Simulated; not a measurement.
# B3N6LiSr4, r2SCAN: a self-consistent calculation at fixed positions

Program: an electronic-structure code (development build), plane waves with its own PAW datasets. The cell is strained, with displaced atoms. It was generated, and needn't be a real material.

## Input

Lengths are in Å, energies in eV and positions fractional. Keys for the starting density, mixing and convergence are left out.

```yaml
crystal:
  lattice:
    - [-3.569979, 3.687083, 3.673461]
    - [3.658882, -3.663686, 3.738967]
    - [3.658355, 3.752062, -3.650064]
  atoms:
    - { symbol: B, position: [0.025898, 0.521002, 0.519565] }
    - { symbol: B, position: [0.499269, 0.999857, 0.49476] }
    - { symbol: B, position: [0.514074, 0.503288, 0.003499] }
    - { symbol: "N", position: [0.006378, 0.316593, 0.311934] }
    - { symbol: "N", position: [0.298277, 0.980147, 0.307017] }
    - { symbol: "N", position: [0.998331, 0.685588, 0.671541] }
    - { symbol: "N", position: [0.693407, 0.016472, 0.693846] }
    - { symbol: "N", position: [0.29978, 0.330353, 0.014865] }
    - { symbol: "N", position: [0.697624, 0.677916, 0.018754] }
    - { symbol: Li, position: [0.996361, 0.003353, 0.014909] }
    - { symbol: Sr, position: [0.504215, 0.491968, 0.514117] }
    - { symbol: Sr, position: [0.500321, 0.994454, 0.0091] }
    - { symbol: Sr, position: [0.002025, 0.000946, 0.491482] }
    - { symbol: Sr, position: [0.003222, 0.502863, 0.990957] }
kpoints:
  mp_grid: { grid: [4, 4, 4], shift: [0.0, 0.5, 0.0] }
magnetization:
  spin_polarized: false
scf:
  occupations: { method: fermi_dirac, width: 0.027 }
  lower_state_search: "off"
hamiltonian:
  pseudopotentials: { kind: paw }
  xc: r2scan
basis:
  ecutwfc: 500
```

## Result

- Free energy: -17220.4989 eV per cell, -1230.0356 eV per atom (its zero depends on the PAW datasets)
- Energy extrapolated to zero smearing: -17220.4989 eV per cell
- Valence electrons: 82
- k-points at the start of the run: 32
- Spin: not polarised

Electrons near each atom are the smooth valence density's integral over a sphere (radii in Å: B 1.15, N 1.02, Li 1.40, Sr 1.40). The spheres may overlap, only waves up to 11 Å⁻¹ are summed, and the values aren't ionic charges.

| Atom | Electrons |
|---|---|
| B 1 | 4.41 |
| B 2 | 4.09 |
| B 3 | 4.23 |
| N 4 | 5.00 |
| N 5 | 5.10 |
| N 6 | 5.22 |
| N 7 | 5.02 |
| N 8 | 4.94 |
| N 9 | 5.23 |
| Li 10 | 2.86 |
| Sr 11 | 8.08 |
| Sr 12 | 8.08 |
| Sr 13 | 8.13 |
| Sr 14 | 8.17 |

Long-wave Fourier components of the smooth valence density, as the integral over the cell of the density times exp(-iG·r), in electrons:

| h k l | d, Å | Re | Im |
|---|---|---|---|
| 0 0 1 | 5.278 | 2.35 | -1.03 |
| 0 1 0 | 5.269 | 1.49 | 0.44 |
| 1 0 0 | 5.265 | 3.70 | -0.44 |
| 0 1 -1 | 5.234 | 0.82 | 1.89 |
| 1 -1 0 | 5.154 | 1.91 | -0.01 |
| 1 0 -1 | 5.144 | 2.77 | 0.57 |
| 1 -1 1 | 3.719 | -5.52 | 0.14 |
| 1 1 -1 | 3.705 | -5.39 | -1.24 |
| 1 -1 -1 | 3.657 | -5.43 | 2.39 |
| 1 0 1 | 3.069 | -10.6 | 0.19 |
| 1 1 0 | 3.064 | -9.15 | 0.33 |
| 0 1 1 | 3.053 | -9.30 | -0.99 |
| 0 1 -2 | 3.032 | -11.0 | -0.56 |
| 0 2 -1 | 3.027 | -10.1 | -0.28 |

This state isn't known to be the ground state.
